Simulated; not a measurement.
# Na2, r2SCAN: a self-consistent calculation at fixed positions

Program: an electronic-structure code (development build), plane waves with its own PAW datasets. The system is an isolated atom, molecule or cluster in a periodic box.

## Input

Lengths are in Å, energies in eV and positions fractional. Keys for the starting density, mixing and convergence are left out.

```yaml
crystal:
  lattice:
    - [13.426977, 0.0, 0.0]
    - [0.0, 13.851566, 0.0]
    - [0.0, 0.0, 9.594337]
  atoms:
    - { symbol: Na, position: [0.100805, 0.804243, 0.0439] }
    - { symbol: Na, position: [0.285637, 0.981732, 0.929706] }
kpoints:
  mp_grid: { grid: [1, 1, 1], shift: [0.0, 0.0, 0.0] }
magnetization:
  spin_polarized: false
scf:
  occupations: { method: fermi_dirac }
  lower_state_search: "off"
hamiltonian:
  pseudopotentials: { kind: paw }
  xc: r2scan
basis:
  ecutwfc: 500
```

## Result

- Free energy: -2975.6029 eV per cell, -1487.8014 eV per atom (its zero depends on the PAW datasets)
- Energy extrapolated to zero smearing: -2975.5994 eV per cell
- Valence electrons: 18
- k-points at the start of the run: 1
- Spin: not polarised

Electrons near each atom are the smooth valence density's integral over a sphere (radii in Å: Na 1.40). The spheres may overlap, only waves up to 11 Å⁻¹ are summed, and the values aren't ionic charges.

| Atom | Electrons |
|---|---|
| Na 1 | 8.15 |
| Na 2 | 8.15 |

Long-wave Fourier components of the smooth valence density, as its integral over the cell times exp(-iG·r), in electrons:

| h k l | d, Å | Re | Im |
|---|---|---|---|
| 0 1 0 | 13.852 | 11.7 | 9.33 |
| 1 0 0 | 13.427 | 5.15 | -13.8 |
| 1 1 0 | 9.641 | 6.45 | -3.88 |
| 1 -1 0 | 9.641 | -5.29 | -16.2 |
| 0 0 1 | 9.594 | 15.9 | 1.32 |
| 0 1 1 | 7.887 | 11.9 | 11.2 |
| 0 1 -1 | 7.887 | 8.60 | 5.75 |
| 1 0 1 | 7.806 | 6.91 | -14.7 |
| 1 0 -1 | 7.806 | 2.71 | -9.65 |
| 0 2 0 | 6.926 | 1.67 | 7.28 |
| 1 1 1 | 6.801 | 10.5 | -5.19 |
| 1 1 -1 | 6.801 | 1.30 | -0.94 |
| 1 -1 1 | 6.801 | -3.56 | -15.0 |
| 1 -1 -1 | 6.801 | -5.89 | -14.0 |

This state isn't known to be the ground state.
